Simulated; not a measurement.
# Cu4S8Y3La, PBEsol +U: a self-consistent calculation at fixed positions

Program: an electronic-structure code (development build), plane waves with its own PAW datasets. The cell is a crystal's, with a point defect. It was generated, and needn't be a real material.

## Input

Lengths are in Å, energies in eV and positions fractional. Keys for the starting density, mixing and convergence are left out.

```yaml
crystal:
  lattice:
    - [13.178211, 0.109057, 0.009235]
    - [0.032274, 3.943693, 0.060555]
    - [0.004319, 0.095685, 6.405731]
  atoms:
    - { symbol: Cu, position: [0.449838, 0.251794, 0.396216] }
    - { symbol: Cu, position: [0.051187, 0.74701, 0.89176] }
    - { symbol: Cu, position: [0.945749, 0.253365, 0.109473] }
    - { symbol: Cu, position: [0.55299, 0.749021, 0.608008] }
    - { symbol: S, position: [0.465846, 0.256988, 0.758991] }
    - { symbol: S, position: [0.035458, 0.74639, 0.255609] }
    - { symbol: S, position: [0.963895, 0.239816, 0.742625] }
    - { symbol: S, position: [0.539577, 0.749906, 0.240793] }
    - { symbol: "Y", position: [0.134773, 0.253588, 0.491599] }
    - { symbol: "Y", position: [0.368015, 0.743704, 0.999534] }
    - { symbol: "Y", position: [0.636524, 0.230884, 0.014652] }
    - { symbol: La, position: [0.867288, 0.759501, 0.508916] }
    - { symbol: S, position: [0.292742, 0.258214, 0.230556] }
    - { symbol: S, position: [0.207117, 0.741832, 0.732873] }
    - { symbol: S, position: [0.791414, 0.249706, 0.275371] }
    - { symbol: S, position: [0.708679, 0.745816, 0.767249] }
kpoints:
  mp_grid: { grid: [2, 5, 3], shift: [0.5, 0.5, 0.0] }
magnetization:
  spin_polarized: false
scf:
  occupations: { method: fermi_dirac }
  lower_state_search: "off"
hamiltonian:
  pseudopotentials: { kind: paw }
  xc: pbesol
  hubbard: { projectors: atomic, sites: [{ species: Cu, l: d, u_eff: 4.54 }] }
basis:
  ecutwfc: 420
```

## Result

- Free energy: -51001.5483 eV per cell, -3187.5968 eV per atom (its zero depends on the PAW datasets)
- Energy extrapolated to zero smearing: -51001.5482 eV per cell
- Valence electrons: 168
- k-points at the start of the run: 15
- Spin: not polarised

Electrons near each atom are the smooth valence density's integral over a sphere (radii in Å: Cu 1.40, S 1.32, Y 1.40, La 1.40). The spheres may overlap, only waves up to 11 Å⁻¹ are summed, and the values aren't ionic charges.

| Atom | Electrons |
|---|---|
| Cu 1 | 18.58 |
| Cu 2 | 18.64 |
| Cu 3 | 18.60 |
| Cu 4 | 18.61 |
| S 5 | 5.44 |
| S 6 | 5.47 |
| S 7 | 5.49 |
| S 8 | 5.46 |
| Y 9 | 8.86 |
| Y 10 | 8.87 |
| Y 11 | 8.86 |
| La 12 | 8.39 |
| S 13 | 5.44 |
| S 14 | 5.43 |
| S 15 | 5.52 |
| S 16 | 5.46 |

Eigenvalues of the Hubbard occupation matrices (for one spin):

- Cu 1 3d: 0.98 0.99 0.99 0.99 0.99
- Cu 2 3d: 0.98 0.99 0.99 0.99 0.99
- Cu 3 3d: 0.98 0.99 0.99 0.99 0.99
- Cu 4 3d: 0.98 0.99 0.99 0.99 0.99

Long-wave Fourier components of the smooth valence density, as its integral over the cell times exp(-iG·r), in electrons:

| h k l | d, Å | Re | Im |
|---|---|---|---|
| 1 0 0 | 13.177 | -0.09 | 0.92 |
| 2 0 0 | 6.588 | 52.9 | -0.57 |
| 0 0 1 | 6.404 | -0.01 | -0.45 |
| 1 0 1 | 5.762 | 28.1 | 0.59 |
| 1 0 -1 | 5.757 | 27.5 | 0.14 |
| 2 0 1 | 4.594 | 24.8 | 1.61 |
| 2 0 -1 | 4.590 | -25.7 | 0.77 |
| 3 0 0 | 4.392 | 0.20 | 0.48 |
| 0 1 0 | 3.942 | -0.69 | -0.81 |
| 1 1 0 | 3.794 | 0.61 | 1.12 |
| 1 -1 0 | 3.760 | -1.07 | 1.99 |
| 3 0 1 | 3.624 | 48.1 | 0.06 |
| 3 0 -1 | 3.620 | 46.7 | 0.38 |
| 2 1 0 | 3.408 | 26.6 | 0.07 |

This state isn't known to be the ground state.
